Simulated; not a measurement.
# Ho4Ni8, r2SCAN: a self-consistent calculation at fixed positions

Program: an electronic-structure code (development build), plane waves with its own PAW datasets. The cell matches entry 1538295 of the Crystallography Open Database, at 0.994 times its volume per atom.

## Input

Lengths are in Å, energies in eV and positions fractional. Keys for the starting density, mixing and convergence are left out.

```yaml
crystal:
  lattice:
    - [0.0, 3.55887262, 3.55887262]
    - [7.11774523, 0.0, 7.11774523]
    - [3.55887262, 3.55887262, 0.0]
  atoms:
    - { symbol: Ho, position: [0.0, 0.0, 0.0], spin: 4.0 }
    - { symbol: Ho, position: [0.0, 0.5, 0.0], spin: 4.0 }
    - { symbol: Ho, position: [0.25, 0.125, 0.25], spin: 4.0 }
    - { symbol: Ho, position: [0.25, 0.625, 0.25], spin: 4.0 }
    - { symbol: Ni, position: [0.625, 0.3125, 0.625], spin: 2.0 }
    - { symbol: Ni, position: [0.625, 0.8125, 0.625], spin: 2.0 }
    - { symbol: Ni, position: [0.125, 0.3125, 0.625], spin: 2.0 }
    - { symbol: Ni, position: [0.125, 0.8125, 0.625], spin: 2.0 }
    - { symbol: Ni, position: [0.625, 0.3125, 0.125], spin: 2.0 }
    - { symbol: Ni, position: [0.625, 0.8125, 0.125], spin: 2.0 }
    - { symbol: Ni, position: [0.625, 0.0625, 0.625], spin: 2.0 }
    - { symbol: Ni, position: [0.625, 0.5625, 0.625], spin: 2.0 }
kpoints:
  mp_grid: { grid: [5, 3, 5], shift: [0.0, 0.0, 0.0] }
magnetization:
  spin_polarized: true
scf:
  occupations: { method: cold, width: 0.017 }
hamiltonian:
  pseudopotentials: { kind: paw }
  xc: r2scan
basis:
  ecutwfc: 500
```

## Result

- Free energy: -92095.1585 eV per cell, -7674.5965 eV per atom (its zero depends on the PAW datasets)
- Energy extrapolated to zero smearing: -92095.1584 eV per cell
- Valence electrons: 228
- k-points at the start of the run: 38 (the crystal's symmetry wasn't imposed)
- Spin: collinear

Electrons near each atom are the smooth valence density's integral over a sphere (radii in Å: Ho 1.40, Ni 1.38). The spheres may overlap, only waves up to 11 Å⁻¹ are summed, and the values aren't ionic charges. The spin moments are the program's own, from other spheres that don't overlap.

| Atom | Electrons | Spin moment, μB |
|---|---|---|
| Ho 1 | 18.95 | 4.01 |
| Ho 2 | 18.95 | 4.01 |
| Ho 3 | 18.95 | 4.01 |
| Ho 4 | 18.95 | 4.01 |
| Ni 5 | 17.86 | -0.10 |
| Ni 6 | 17.86 | -0.10 |
| Ni 7 | 17.86 | -0.06 |
| Ni 8 | 17.86 | -0.08 |
| Ni 9 | 17.86 | -0.07 |
| Ni 10 | 17.86 | -0.08 |
| Ni 11 | 17.86 | -0.07 |
| Ni 12 | 17.86 | -0.07 |

Long-wave Fourier components of the smooth valence density, as its integral over the cell times exp(-iG·r), in electrons:

| h k l | d, Å | Re | Im |
|---|---|---|---|
| 0 0 1 | 4.109 | -11.5 | 11.5 |
| 1 0 0 | 4.109 | -11.5 | 11.5 |
| 1 2 1 | 4.109 | -11.5 | -11.5 |
| 0 2 0 | 4.109 | -11.5 | 11.5 |
| 1 0 -1 | 2.517 | 46.7 | 0.00 |
| 1 2 2 | 2.517 | 46.7 | 0.00 |
| 2 2 1 | 2.517 | 46.7 | 0.00 |
| 0 2 -1 | 2.517 | 46.7 | 0.00 |
| 1 -2 0 | 2.517 | 46.7 | 0.00 |
| 1 4 1 | 2.517 | 46.7 | 0.00 |
| 2 2 2 | 2.146 | 51.4 | -51.4 |
| 2 0 1 | 2.146 | 51.4 | 51.4 |
| 1 0 2 | 2.146 | 51.4 | 51.4 |
| 0 2 2 | 2.146 | 51.4 | 51.4 |

This state isn't known to be the ground state. An open f shell has many self-consistent states, and a run often ends in a higher one.
